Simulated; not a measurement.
# Cu2Al2Ca, r2SCAN0: a self-consistent calculation at fixed positions

Program: an electronic-structure code (development build), plane waves with its own PAW datasets. The cell is a known structure type with other elements put in, at an estimated volume. It was generated, and needn't be a real material.

## Input

Lengths are in Å, energies in eV and positions fractional. Keys for the starting density, mixing and convergence are left out.

```yaml
crystal:
  lattice:
    - [0.0, 4.079364, 0.0]
    - [4.079364, 0.0, 0.0]
    - [2.039682, 2.039682, -4.948032]
  atoms:
    - { symbol: Cu, position: [0.25, 0.75, 0.5] }
    - { symbol: Cu, position: [0.75, 0.25, 0.5] }
    - { symbol: Al, position: [0.3711, 0.3711, 0.2578] }
    - { symbol: Al, position: [0.6289, 0.6289, 0.7422] }
    - { symbol: Ca, position: [0.0, 0.0, 0.0] }
kpoints:
  mp_grid: { grid: [3, 3, 3], shift: [0, 0, 0] }
magnetization:
  spin_polarized: false
scf:
  occupations: { method: fermi_dirac, width: 0.0226 }
hamiltonian:
  pseudopotentials: { kind: paw }
  xc: r2scan0
basis:
  ecutwfc: 500
```

## Result

The hybrid ran on the mesh above. Its free energy and density were then corrected to a 5×5×4 mesh, by adding the change that an r2SCAN run showed between the two meshes.

- Free energy: -16160.6793 eV per cell, -3232.1359 eV per atom (its zero depends on the PAW datasets)
- Valence electrons: 54
- k-points at the start of the run: 6
- Spin: not polarised

Electrons near each atom are the smooth valence density's integral over a sphere (radii in Å: Cu 1.40, Al 1.40, Ca 1.40). The spheres may overlap, only waves up to 11 Å⁻¹ are summed, and the values aren't ionic charges.

| Atom | Electrons |
|---|---|
| Cu 1 | 18.87 |
| Cu 2 | 18.87 |
| Al 3 | 2.39 |
| Al 4 | 2.39 |
| Ca 5 | 8.53 |

Long-wave Fourier components of the smooth valence density, as its integral over the cell times exp(-iG·r), in electrons:

| h k l | d, Å | Re | Im |
|---|---|---|---|
| 0 0 1 | 4.948 | -26.7 | 0.00 |
| 0 1 0 | 3.772 | 5.16 | 0.00 |
| 0 1 1 | 3.772 | 5.16 | 0.00 |
| 1 0 0 | 3.772 | 5.16 | 0.00 |
| 1 0 1 | 3.772 | 5.16 | 0.00 |
| 1 1 1 | 2.885 | -22.5 | 0.00 |
| 1 -1 0 | 2.885 | -22.5 | 0.00 |
| 0 1 2 | 2.565 | 5.07 | 0.00 |
| 0 1 -1 | 2.565 | 5.07 | 0.00 |
| 1 0 2 | 2.565 | 5.07 | 0.00 |
| 1 0 -1 | 2.565 | 5.07 | 0.00 |
| 1 1 0 | 2.492 | 31.2 | 0.00 |
| 1 1 2 | 2.492 | 31.2 | 0.00 |
| 1 -1 1 | 2.492 | 31.2 | 0.00 |

This state isn't known to be the ground state.
